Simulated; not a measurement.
# Pb2F2Cl2S4Fe2Zn2, a composed functional: a self-consistent calculation at fixed positions

Program: an electronic-structure code (development build), plane waves with its own PAW datasets. The cell is a stack of two films. It was generated, and needn't be a real material.

## Input

Lengths are in Å, energies in eV and positions fractional. Keys for the starting density, mixing and convergence are left out.

```yaml
crystal:
  lattice:
    - [7.363609, 0.013262, 0.079717]
    - [-2.387147, 5.336391, -0.12505]
    - [0.084401, -0.138568, 7.695152]
  atoms:
    - { symbol: Pb, position: [0.051158, 0.125937, 0.08591] }
    - { symbol: Pb, position: [0.54318, 0.36346, 0.325029] }
    - { symbol: F, position: [0.660877, 0.939806, 0.255576] }
    - { symbol: F, position: [0.933108, 0.573641, 0.14701] }
    - { symbol: Cl, position: [0.287153, 0.480459, 0.216541] }
    - { symbol: Cl, position: [0.278139, 0.991746, 0.19287] }
    - { symbol: S, position: [0.863815, 0.823715, 0.712367] }
    - { symbol: S, position: [0.39434, 0.315038, 0.54644] }
    - { symbol: S, position: [0.310478, 0.691655, 0.809429] }
    - { symbol: S, position: [0.470072, 0.889092, 0.48013] }
    - { symbol: Fe, position: [0.499834, 0.681723, 0.659741] }
    - { symbol: Fe, position: [0.650233, 0.795956, 0.90244] }
    - { symbol: Zn, position: [0.863594, 0.323372, 0.648165] }
    - { symbol: Zn, position: [0.273641, 0.166653, 0.88844] }
kpoints:
  mp_grid: { grid: [3, 4, 3], shift: [0.5, 0.5, 0.0] }
magnetization:
  spin_polarized: false
scf:
  occupations: { method: fermi_dirac }
  lower_state_search: "off"
hamiltonian:
  pseudopotentials: { kind: paw }
  xc: { exchange: r2scan, correlation: pbe }
basis:
  ecutwfc: 500
```

## Result

- Free energy: -46855.4628 eV per cell, -3346.8188 eV per atom (its zero depends on the PAW datasets)
- Energy extrapolated to zero smearing: -46855.3222 eV per cell
- Valence electrons: 136
- k-points at the start of the run: 18
- Spin: not polarised

Electrons near each atom are the smooth valence density's integral over a sphere (radii in Å: Pb 1.40, F 0.96, Cl 1.28, S 1.32, Fe 1.40, Zn 1.40). The spheres may overlap, only waves up to 11 Å⁻¹ are summed, and the values aren't ionic charges.

| Atom | Electrons |
|---|---|
| Pb 1 | 12.38 |
| Pb 2 | 12.58 |
| F 3 | 6.64 |
| F 4 | 6.64 |
| Cl 5 | 6.50 |
| Cl 6 | 6.49 |
| S 7 | 5.33 |
| S 8 | 6.05 |
| S 9 | 5.91 |
| S 10 | 5.46 |
| Fe 11 | 17.36 |
| Fe 12 | 15.71 |
| Zn 13 | 10.70 |
| Zn 14 | 11.33 |

Long-wave Fourier components of the smooth valence density, as its integral over the cell times exp(-iG·r), in electrons:

| h k l | d, Å | Re | Im |
|---|---|---|---|
| 0 0 1 | 7.690 | 8.89 | 6.62 |
| 1 0 0 | 6.727 | -25.3 | 0.50 |
| 1 -1 0 | 5.379 | 23.6 | 18.3 |
| 0 1 0 | 5.338 | 1.35 | 4.04 |
| 1 0 1 | 5.076 | 12.2 | -14.3 |
| 1 0 -1 | 5.051 | 25.5 | -1.25 |
| 1 -1 1 | 4.495 | -2.43 | 5.91 |
| 0 1 -1 | 4.462 | 33.4 | 5.18 |
| 1 -1 -1 | 4.325 | 35.2 | -3.63 |
| 0 1 1 | 4.312 | -0.90 | 1.14 |
| 0 0 2 | 3.845 | -18.2 | -10.8 |
| 2 -1 0 | 3.575 | -25.3 | -21.5 |
| 1 1 0 | 3.539 | -12.1 | -22.5 |
| 2 0 0 | 3.364 | 6.94 | 2.47 |

This state isn't known to be the ground state.
